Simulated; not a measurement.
# As2EuMn2, PBE +U: a self-consistent calculation at fixed positions

Program: an electronic-structure code (development build), plane waves with its own PAW datasets. The cell matches entry 1525184 of the Crystallography Open Database, at 0.962 times its volume per atom.

## Input

Lengths are in Å, energies in eV and positions fractional. Keys for the starting density, mixing and convergence are left out.

```yaml
crystal:
  lattice:
    - [4.2313783, 0.0, 0.0]
    - [-2.11568915, 3.6644802, 0.0]
    - [0.0, 0.0, 7.1312592]
  atoms:
    - { symbol: As, position: [0.3333, 0.6667, 0.26] }
    - { symbol: As, position: [0.6667, 0.3333, 0.74] }
    - { symbol: Eu, position: [0.0, 0.0, 0.0], spin: 7.0 }
    - { symbol: Mn, position: [0.3333, 0.6667, 0.62], spin: -4.5 }
    - { symbol: Mn, position: [0.6667, 0.3333, 0.38], spin: 4.5 }
kpoints:
  mp_grid: { grid: [5, 5, 3], shift: [0.0, 0.0, 0.0] }
magnetization:
  spin_polarized: true
scf:
  occupations: { method: fermi_dirac, width: 0.0956 }
hamiltonian:
  pseudopotentials: { kind: paw }
  xc: pbe
  hubbard:
    projectors: all-electron-ortho-atomic
    sites:
      - { species: Eu, l: f, u_eff: 6.23 }
      - { species: Mn, l: d, u_eff: 6.59 }
basis:
  ecutwfc: 420
```

## Result

- Free energy: -26275.6099 eV per cell, -5255.1220 eV per atom (its zero depends on the PAW datasets)
- Energy extrapolated to zero smearing: -26275.6084 eV per cell
- Valence electrons: 77
- k-points at the start of the run: 24
- Spin: collinear
- Total spin moment of the cell: about 7.0 μB

Electrons near each atom are the smooth valence density's integral over a sphere (radii in Å: As 1.40, Eu 1.40, Mn 1.40). The spheres may overlap, only waves up to 11 Å⁻¹ are summed, and the values aren't ionic charges. The spin moments are the program's own, from other spheres that don't overlap.

| Atom | Electrons | Spin moment, μB |
|---|---|---|
| As 1 | 14.37 | -0.05 |
| As 2 | 14.37 | 0.00 |
| Eu 3 | 14.91 | 6.89 |
| Mn 4 | 14.05 | -4.43 |
| Mn 5 | 14.05 | 4.42 |

Long-wave Fourier components of the smooth valence density, as its integral over the cell times exp(-iG·r), in electrons:

| h k l | d, Å | Re | Im |
|---|---|---|---|
| 0 0 1 | 7.131 | -6.82 | 0.00 |
| 1 -1 0 | 3.664 | -11.4 | 0.00 |
| 1 0 0 | 3.664 | -11.4 | 0.00 |
| 0 1 0 | 3.664 | -11.4 | 0.00 |
| 0 0 2 | 3.566 | -9.71 | 0.00 |
| 1 -1 1 | 3.259 | 24.7 | 0.00 |
| 1 -1 -1 | 3.259 | 13.3 | 0.00 |
| 0 1 1 | 3.259 | 24.7 | 0.00 |
| 0 1 -1 | 3.259 | 13.3 | 0.00 |
| 1 0 1 | 3.259 | 13.3 | 0.00 |
| 1 0 -1 | 3.259 | 24.7 | 0.00 |
| 1 -1 2 | 2.555 | 30.8 | 0.00 |
| 1 -1 -2 | 2.555 | 2.68 | 0.00 |
| 0 1 2 | 2.555 | 30.8 | 0.00 |

This state isn't known to be the ground state.
